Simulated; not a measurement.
# GaN, r2SCAN: a self-consistent calculation at fixed positions

Program: an electronic-structure code (development build), plane waves with its own PAW datasets. The system is an isolated atom, molecule or cluster in a periodic box.

## Input

Lengths are in Å, energies in eV and positions fractional. Keys for the starting density, mixing and convergence are left out.

```yaml
crystal:
  lattice:
    - [9.472038, 0.0, 0.0]
    - [0.0, 9.472038, 0.0]
    - [0.0, 0.0, 9.472038]
  atoms:
    - { symbol: Ga, position: [0.5, 0.5, 0.412487164], spin: 2.0 }
    - { symbol: "N", position: [0.5, 0.5, 0.587512836] }
kpoints:
  mp_grid: { grid: [1, 1, 1], shift: [0.0, 0.0, 0.0] }
magnetization:
  spin_polarized: true
scf:
  occupations: { method: fermi_dirac }
hamiltonian:
  pseudopotentials: { kind: paw }
  xc: r2scan
basis:
  ecutwfc: 500
```

## Result

- Free energy: -4169.3896 eV per cell, -2084.6948 eV per atom (its zero depends on the PAW datasets)
- Energy extrapolated to zero smearing: -4169.3889 eV per cell
- Valence electrons: 18
- k-points at the start of the run: 1 (the crystal's symmetry wasn't imposed)
- Spin: collinear
- Total spin moment of the cell: about 2.0 μB

Electrons near each atom are the smooth valence density's integral over a sphere (radii in Å: Ga 1.40, N 1.02). The spheres may overlap, only waves up to 11 Å⁻¹ are summed, and the values aren't ionic charges. The spin moments are the program's own, from other spheres that don't overlap.

| Atom | Electrons | Spin moment, μB |
|---|---|---|
| Ga 1 | 12.42 | 0.05 |
| N 2 | 4.59 | 0.94 |

Long-wave Fourier components of the smooth valence density, as its integral over the cell times exp(-iG·r), in electrons:

| h k l | d, Å | Re | Im |
|---|---|---|---|
| 0 0 1 | 9.472 | -14.6 | -3.69 |
| 0 1 0 | 9.472 | -17.2 | 0.00 |
| 1 0 0 | 9.472 | -17.2 | 0.00 |
| 0 1 1 | 6.698 | 14.0 | 3.58 |
| 0 1 -1 | 6.698 | 14.0 | -3.58 |
| 1 0 1 | 6.698 | 14.0 | 3.58 |
| 1 0 -1 | 6.698 | 14.0 | -3.58 |
| 1 1 0 | 6.698 | 16.4 | 0.00 |
| 1 -1 0 | 6.698 | 16.6 | 0.00 |
| 1 1 1 | 5.469 | -13.4 | -3.50 |
| 1 1 -1 | 5.469 | -13.4 | 3.50 |
| 1 -1 1 | 5.469 | -13.5 | -3.47 |
| 1 -1 -1 | 5.469 | -13.5 | 3.47 |
| 0 0 2 | 4.736 | 6.79 | 5.63 |

This state isn't known to be the ground state.
